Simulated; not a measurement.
# As2CaZn2, PBEsol: a self-consistent calculation at fixed positions

Program: an electronic-structure code (development build), plane waves with its own PAW datasets. The cell is a known structure type with other elements put in, at an estimated volume, with no exact symmetry. It was generated, and needn't be a real material.

## Input

Lengths are in Å, energies in eV and positions fractional. Keys for the starting density, mixing and convergence are left out.

```yaml
crystal:
  lattice:
    - [4.17822392, -0.01654305, 0.02782932]
    - [-2.10343854, 3.59516419, -0.01114696]
    - [0.04687197, 0.00538205, 7.01372588]
  atoms:
    - { symbol: As, position: [0.307723, 0.659676, 0.246684] }
    - { symbol: As, position: [0.629932, 0.304477, 0.720593] }
    - { symbol: Ca, position: [0.013769, 0.972559, 0.995549] }
    - { symbol: Zn, position: [0.343754, 0.676491, 0.623714] }
    - { symbol: Zn, position: [0.612666, 0.283189, 0.343477] }
kpoints:
  mp_grid: { grid: [5, 5, 3], shift: [0.5, 0.0, 0.5] }
magnetization:
  spin_polarized: false
scf:
  occupations: { method: gaussian, width: 0.1366 }
  lower_state_search: "off"
hamiltonian:
  pseudopotentials: { kind: paw }
  xc: pbesol
basis:
  ecutwfc: 420
```

## Result

- Free energy: -17984.5987 eV per cell, -3596.9197 eV per atom (its zero depends on the PAW datasets)
- Energy extrapolated to zero smearing: -17984.5987 eV per cell
- Valence electrons: 64
- k-points at the start of the run: 38
- Spin: not polarised

Electrons near each atom are the smooth valence density's integral over a sphere (radii in Å: As 1.40, Ca 1.40, Zn 1.40). The spheres may overlap, only waves up to 11 Å⁻¹ are summed, and the values aren't ionic charges.

| Atom | Electrons |
|---|---|
| As 1 | 14.29 |
| As 2 | 14.26 |
| Ca 3 | 8.46 |
| Zn 4 | 11.34 |
| Zn 5 | 11.36 |

Long-wave Fourier components of the smooth valence density, as its integral over the cell times exp(-iG·r), in electrons:

| h k l | d, Å | Re | Im |
|---|---|---|---|
| 0 0 1 | 7.013 | -7.61 | -1.42 |
| 1 -1 0 | 3.623 | -14.7 | -2.76 |
| 1 0 0 | 3.598 | -17.4 | -4.57 |
| 0 1 0 | 3.587 | -9.51 | -0.77 |
| 0 0 2 | 3.507 | -18.5 | -4.85 |
| 1 -1 1 | 3.233 | 18.0 | 1.40 |
| 1 0 1 | 3.217 | 6.63 | -1.21 |
| 1 -1 -1 | 3.205 | 5.76 | -2.95 |
| 0 1 1 | 3.196 | 16.1 | 3.30 |
| 0 1 -1 | 3.191 | 3.98 | 1.06 |
| 1 0 -1 | 3.185 | 21.7 | 0.95 |
| 1 -1 2 | 2.533 | 25.4 | 4.10 |
| 1 0 2 | 2.527 | 6.89 | 1.34 |
| 0 1 2 | 2.510 | 23.6 | 7.54 |

This state isn't known to be the ground state.
